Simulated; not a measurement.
# K2Zn2Sb2, PBE: a self-consistent calculation at fixed positions

Program: an electronic-structure code (development build), plane waves with its own PAW datasets. The cell is strained, with displaced atoms. It was generated, and needn't be a real material.

## Input

Lengths are in Å, energies in eV and positions fractional. Keys for the starting density, mixing and convergence are left out.

```yaml
crystal:
  lattice:
    - [4.558242, 0.049565, 0.017115]
    - [-2.236197, 3.836176, -0.035375]
    - [0.039583, -0.071617, 10.109449]
  atoms:
    - { symbol: K, position: [0.981411, 0.95204, 0.01214] }
    - { symbol: K, position: [0.998243, 0.069386, 0.500289] }
    - { symbol: Zn, position: [0.282329, 0.604705, 0.762596] }
    - { symbol: Zn, position: [0.699298, 0.299927, 0.241605] }
    - { symbol: Sb, position: [0.354607, 0.733919, 0.232059] }
    - { symbol: Sb, position: [0.710085, 0.358898, 0.753558] }
kpoints:
  mp_grid: { grid: [5, 5, 2], shift: [0.0, 0.5, 0.5] }
magnetization:
  spin_polarized: false
scf:
  occupations: { method: fermi_dirac }
  lower_state_search: "off"
hamiltonian:
  pseudopotentials: { kind: paw }
  xc: pbe
basis:
  ecutwfc: 420
```

## Result

- Free energy: -22683.2888 eV per cell, -3780.5481 eV per atom (its zero depends on the PAW datasets)
- Energy extrapolated to zero smearing: -22683.2872 eV per cell
- Valence electrons: 72
- k-points at the start of the run: 25
- Spin: not polarised

Electrons near each atom are the smooth valence density's integral over a sphere (radii in Å: K 1.40, Zn 1.40, Sb 1.40). The spheres may overlap, only waves up to 11 Å⁻¹ are summed, and the values aren't ionic charges.

| Atom | Electrons |
|---|---|
| K 1 | 7.87 |
| K 2 | 7.82 |
| Zn 3 | 11.37 |
| Zn 4 | 11.45 |
| Sb 5 | 13.38 |
| Sb 6 | 13.30 |

Long-wave Fourier components of the smooth valence density, as the integral over the cell of the density times exp(-iG·r), in electrons:

| h k l | d, Å | Re | Im |
|---|---|---|---|
| 0 0 1 | 10.108 | 3.43 | -0.54 |
| 0 0 2 | 5.054 | -30.8 | -2.74 |
| 1 0 0 | 3.963 | -1.99 | 2.46 |
| 1 -1 0 | 3.887 | -14.5 | 3.17 |
| 0 1 0 | 3.860 | -6.88 | -1.57 |
| 1 0 -1 | 3.690 | -0.74 | -4.71 |
| 1 0 1 | 3.689 | -1.52 | 4.04 |
| 1 -1 1 | 3.645 | 0.33 | 1.61 |
| 0 1 -1 | 3.623 | -4.65 | 15.5 |
| 1 -1 -1 | 3.611 | -2.73 | -6.83 |
| 0 1 1 | 3.589 | 3.16 | -5.14 |
| 0 0 3 | 3.369 | -7.49 | -1.61 |
| 1 0 -2 | 3.119 | 22.2 | -1.32 |
| 1 0 2 | 3.118 | 22.7 | -0.57 |

This state isn't known to be the ground state.
